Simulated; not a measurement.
# Cr2Na2S4, r2SCAN +U: a self-consistent calculation at fixed positions

Program: an electronic-structure code (development build), plane waves with its own PAW datasets. The cell matches entry 1527169 of the Crystallography Open Database, at 0.962 times its volume per atom.

## Input

Lengths are in Å, energies in eV and positions fractional. Keys for the starting density, mixing and convergence are left out.

```yaml
crystal:
  lattice:
    - [12.664615, 3.36979205, 0.0]
    - [11.76798369, 4.93540537, 2.98401703]
    - [12.664615, 1.56561332, 2.98401703]
  atoms:
    - { symbol: Cr, position: [0.0, 0.0, 0.0], spin: 3.0 }
    - { symbol: Cr, position: [0.5, 0.5, 0.5], spin: -3.0 }
    - { symbol: Na, position: [0.25, 0.25, 0.25] }
    - { symbol: Na, position: [0.75, 0.75, 0.75] }
    - { symbol: S, position: [0.132, 0.132, 0.132] }
    - { symbol: S, position: [0.632, 0.632, 0.632] }
    - { symbol: S, position: [0.368, 0.368, 0.368] }
    - { symbol: S, position: [0.868, 0.868, 0.868] }
kpoints:
  mp_grid: { grid: [6, 6, 6], shift: [0.0, 0.0, 0.0] }
magnetization:
  spin_polarized: true
scf:
  occupations: { method: fermi_dirac }
hamiltonian:
  pseudopotentials: { kind: paw }
  xc: r2scan
  hubbard:
    projectors: all-electron-ortho-atomic
    sites: [{ species: Cr, l: d, u: 3.29, j: 0.41 }]
basis:
  ecutwfc: 500
```

## Result

- Free energy: -13372.9348 eV per cell, -1671.6168 eV per atom (its zero depends on the PAW datasets)
- Energy extrapolated to zero smearing: -13372.9347 eV per cell
- Valence electrons: 70
- k-points at the start of the run: 32
- Spin: collinear
- Total spin moment of the cell: about 0.0 μB

Electrons near each atom are the smooth valence density's integral over a sphere (radii in Å: Cr 1.40, Na 1.40, S 1.32). The spheres may overlap, only waves up to 11 Å⁻¹ are summed, and the values aren't ionic charges. The spin moments are the program's own, from other spheres that don't overlap.

| Atom | Electrons | Spin moment, μB |
|---|---|---|
| Cr 1 | 13.31 | 2.87 |
| Cr 2 | 13.31 | -2.87 |
| Na 3 | 8.38 | 0.00 |
| Na 4 | 8.38 | 0.00 |
| S 5 | 5.51 | 0.09 |
| S 6 | 5.51 | -0.09 |
| S 7 | 5.51 | -0.09 |
| S 8 | 5.51 | 0.09 |

Long-wave Fourier components of the smooth valence density, as its integral over the cell times exp(-iG·r), in electrons:

| h k l | d, Å | Re | Im |
|---|---|---|---|
| 2 2 2 | 6.475 | 14.0 | 0.00 |
| 4 4 4 | 3.237 | 22.7 | 0.00 |
| 1 1 0 | 2.984 | 4.35 | 0.00 |
| 1 0 1 | 2.984 | 4.35 | 0.00 |
| 0 1 1 | 2.984 | 4.35 | 0.00 |
| 1 1 2 | 2.884 | 21.4 | 0.00 |
| 1 2 1 | 2.884 | 21.4 | 0.00 |
| 2 1 1 | 2.884 | 21.4 | 0.00 |
| 3 3 2 | 2.564 | 36.3 | 0.00 |
| 3 2 3 | 2.564 | 36.3 | 0.00 |
| 2 3 3 | 2.564 | 36.3 | 0.00 |
| 3 3 4 | 2.384 | 1.03 | 0.00 |
| 3 4 3 | 2.384 | 1.03 | 0.00 |
| 4 3 3 | 2.384 | 1.03 | 0.00 |

This state isn't known to be the ground state.
